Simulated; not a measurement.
# P2Eu2Au2, a composed functional: a self-consistent calculation at fixed positions

Program: an electronic-structure code (development build), plane waves with its own PAW datasets. The cell is strained, with displaced atoms. It was generated, and needn't be a real material.

## Input

Lengths are in Å, energies in eV and positions fractional. Keys for the starting density, mixing and convergence are left out.

```yaml
crystal:
  lattice:
    - [4.1899, 0.017981, -0.009139]
    - [-2.079378, 3.760497, 0.037794]
    - [-0.017498, 0.073455, 8.341081]
  atoms:
    - { symbol: P, position: [0.285648, 0.62948, 0.221465] }
    - { symbol: P, position: [0.702786, 0.317278, 0.7461] }
    - { symbol: Eu, position: [0.012544, 0.992824, 0.023884], spin: 7.0 }
    - { symbol: Eu, position: [0.029848, 0.001142, 0.478523], spin: 7.0 }
    - { symbol: Au, position: [0.307552, 0.628533, 0.739845] }
    - { symbol: Au, position: [0.669094, 0.361506, 0.240887] }
kpoints:
  mp_grid: { grid: [5, 5, 2], shift: [0, 0, 0] }
magnetization:
  spin_polarized: true
scf:
  occupations: { method: fermi_dirac }
hamiltonian:
  pseudopotentials: { kind: paw }
  xc: { exchange: pbe, correlation: pbe, exx: { coeff: 0.202 } }
basis:
  ecutwfc: 420
```

## Result

- Free energy: -45350.0155 eV per cell, -7558.3359 eV per atom (its zero depends on the PAW datasets)
- Energy extrapolated to zero smearing: -45350.0076 eV per cell
- Valence electrons: 82
- k-points at the start of the run: 26
- Spin: collinear
- Total spin moment of the cell: about 14.1 μB

Electrons near each atom are the smooth valence density's integral over a sphere (radii in Å: P 1.39, Eu 1.40, Au 1.40). The spheres may overlap, only waves up to 11 Å⁻¹ are summed, and the values aren't ionic charges. The spin moments are the program's own, from other spheres that don't overlap.

| Atom | Electrons | Spin moment, μB |
|---|---|---|
| P 1 | 4.92 | -0.04 |
| P 2 | 4.76 | -0.04 |
| Eu 3 | 14.91 | 6.83 |
| Eu 4 | 14.85 | 6.90 |
| Au 5 | 18.09 | -0.02 |
| Au 6 | 18.19 | -0.01 |

Long-wave Fourier components of the smooth valence density, as its integral over the cell times exp(-iG·r), in electrons:

| h k l | d, Å | Re | Im |
|---|---|---|---|
| 0 0 1 | 8.340 | 0.55 | -4.29 |
| 0 0 2 | 4.170 | -11.3 | -5.14 |
| 0 1 0 | 3.769 | 1.71 | -0.63 |
| 1 0 0 | 3.675 | 9.82 | -3.98 |
| 1 -1 0 | 3.649 | 8.39 | -3.45 |
| 0 1 1 | 3.458 | -15.7 | -3.34 |
| 0 1 -1 | 3.412 | 15.2 | 2.84 |
| 1 0 1 | 3.369 | 18.4 | 0.60 |
| 1 -1 -1 | 3.358 | 20.6 | 4.03 |
| 1 0 -1 | 3.357 | -18.4 | 3.58 |
| 1 -1 1 | 3.328 | -20.6 | -4.88 |
| 0 1 2 | 2.821 | 34.6 | 3.07 |
| 0 0 3 | 2.780 | -0.56 | -7.74 |
| 0 1 -2 | 2.772 | 32.8 | -0.79 |

This state isn't known to be the ground state.
